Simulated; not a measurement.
# KN6RhRb2, PBE0: a self-consistent calculation at fixed positions

Program: an electronic-structure code (development build), plane waves with its own PAW datasets. The cell is a known structure type with other elements put in, at an estimated volume. It was generated, and needn't be a real material.

## Input

Lengths are in Å, energies in eV and positions fractional. Keys for the starting density, mixing and convergence are left out.

```yaml
crystal:
  lattice:
    - [0.0, 4.347773, 4.347773]
    - [4.347773, 0.0, 4.347773]
    - [4.347773, 4.347773, 0.0]
  atoms:
    - { symbol: K, position: [0.5, 0.5, 0.5] }
    - { symbol: "N", position: [0.776, 0.224, 0.224] }
    - { symbol: "N", position: [0.224, 0.776, 0.224] }
    - { symbol: "N", position: [0.224, 0.776, 0.776] }
    - { symbol: "N", position: [0.776, 0.224, 0.776] }
    - { symbol: "N", position: [0.224, 0.224, 0.776] }
    - { symbol: "N", position: [0.776, 0.776, 0.224] }
    - { symbol: Rh, position: [0.0, 0.0, 0.0] }
    - { symbol: Rb, position: [0.25, 0.25, 0.25] }
    - { symbol: Rb, position: [0.75, 0.75, 0.75] }
kpoints:
  mp_grid: { grid: [2, 2, 2], shift: [0, 0, 0] }
magnetization:
  spin_polarized: false
scf:
  occupations: { method: fermi_dirac }
hamiltonian:
  pseudopotentials: { kind: paw }
  xc: pbe0
total_charge: 1
basis:
  ecutwfc: 420
```

## Result

The hybrid ran on the mesh above. Its free energy and density were then corrected to a 4×4×4 mesh, by adding the change that a PBE run showed between the two meshes.

- Free energy: -16766.9579 eV per cell, -1676.6958 eV per atom (its zero depends on the PAW datasets)
- Valence electrons: 73
- k-points at the start of the run: 3
- Spin: not polarised

Electrons near each atom are the smooth valence density's integral over a sphere (radii in Å: K 1.40, N 1.02, Rh 1.40, Rb 1.40). The spheres may overlap, only waves up to 11 Å⁻¹ are summed, and the values aren't ionic charges.

| Atom | Electrons |
|---|---|
| K 1 | 8.17 |
| N 2 | 4.41 |
| N 3 | 4.41 |
| N 4 | 4.41 |
| N 5 | 4.41 |
| N 6 | 4.41 |
| N 7 | 4.41 |
| Rh 8 | 17.26 |
| Rb 9 | 7.46 |
| Rb 10 | 7.46 |

Long-wave Fourier components of the smooth valence density, as its integral over the cell times exp(-iG·r), in electrons:

| h k l | d, Å | Re | Im |
|---|---|---|---|
| 0 0 1 | 5.020 | 10.9 | 0.00 |
| 0 1 0 | 5.020 | 10.9 | 0.00 |
| 1 0 0 | 5.020 | 10.9 | 0.00 |
| 1 1 1 | 5.020 | 10.9 | 0.00 |
| 0 1 1 | 4.348 | 16.4 | 0.00 |
| 1 0 1 | 4.348 | 16.4 | 0.00 |
| 1 1 0 | 4.348 | 16.4 | 0.00 |
| 0 1 -1 | 3.074 | 18.5 | 0.00 |
| 1 0 -1 | 3.074 | 18.5 | 0.00 |
| 1 1 2 | 3.074 | 18.5 | 0.00 |
| 1 -1 0 | 3.074 | 18.5 | 0.00 |
| 1 2 1 | 3.074 | 18.5 | 0.00 |
| 2 1 1 | 3.074 | 18.5 | 0.00 |
| 0 1 2 | 2.622 | 3.94 | 0.00 |

This state isn't known to be the ground state.
